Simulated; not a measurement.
# S2FeAg, r2SCAN with spin-orbit coupling: a self-consistent calculation at fixed positions

Program: an electronic-structure code (development build), plane waves with its own PAW datasets. The cell is a known structure type with other elements put in, at an estimated volume. It was generated, and needn't be a real material.

## Input

Lengths are in Å, energies in eV and positions fractional. Keys for the starting density, mixing and convergence are left out.

```yaml
crystal:
  lattice:
    - [3.491488, 0.0, 0.0]
    - [-1.745744, 3.023718, 0.0]
    - [-1.745744, 1.007906, 6.690991]
  atoms:
    - { symbol: S, position: [0.14, 0.86, 0.42] }
    - { symbol: Fe, position: [0.73, 0.27, 0.19] }
    - { symbol: Ag, position: [0.27, 0.73, 0.81] }
    - { symbol: S, position: [0.0, 0.0, 0.0] }
kpoints:
  mp_grid: { grid: [6, 6, 3], shift: [0.5, 0.5, 0.5] }
magnetization:
  noncollinear: true
  spin_orbit: true
scf:
  occupations: { method: fermi_dirac }
hamiltonian:
  pseudopotentials: { kind: paw_fr }
  xc: r2scan
basis:
  ecutwfc: 500
```

## Result

- Free energy: -13890.5707 eV per cell, -3472.6427 eV per atom (its zero depends on the PAW datasets)
- Energy extrapolated to zero smearing: -13890.5050 eV per cell
- Valence electrons: 47
- k-points at the start of the run: 33
- Spin: spinor wavefunctions, with every site's spin moment under 0.01 μB

Electrons near each atom are the smooth valence density's integral over a sphere (radii in Å: S 1.32, Fe 1.40, Ag 1.40). The spheres may overlap, only waves up to 11 Å⁻¹ are summed, and the values aren't ionic charges.

| Atom | Electrons |
|---|---|
| S 1 | 5.19 |
| Fe 2 | 15.56 |
| Ag 3 | 18.23 |
| S 4 | 5.68 |

Long-wave Fourier components of the smooth valence density, as the integral over the cell of the density times exp(-iG·r), in electrons:

| h k l | d, Å | Re | Im |
|---|---|---|---|
| 0 0 1 | 6.691 | 12.4 | -0.12 |
| 0 0 2 | 3.345 | -13.9 | 3.60 |
| 0 1 0 | 2.990 | 1.22 | 3.17 |
| 1 0 0 | 2.990 | 1.22 | -3.17 |
| 1 -1 -1 | 2.990 | 1.22 | 3.17 |
| 0 1 1 | 2.895 | -20.7 | -2.07 |
| 1 0 -1 | 2.895 | -20.7 | 2.07 |
| 1 -1 0 | 2.895 | -20.7 | -2.07 |
| 1 0 1 | 2.590 | 19.1 | 0.32 |
| 1 -1 -2 | 2.590 | 19.1 | -0.32 |
| 0 1 -1 | 2.590 | 19.1 | -0.32 |
| 1 0 -2 | 2.415 | -10.9 | -0.98 |
| 1 -1 1 | 2.415 | -10.9 | 0.98 |
| 0 1 2 | 2.415 | -10.9 | 0.98 |

A later search on this cell and these settings reached a lower state, so the state above isn't the ground state.
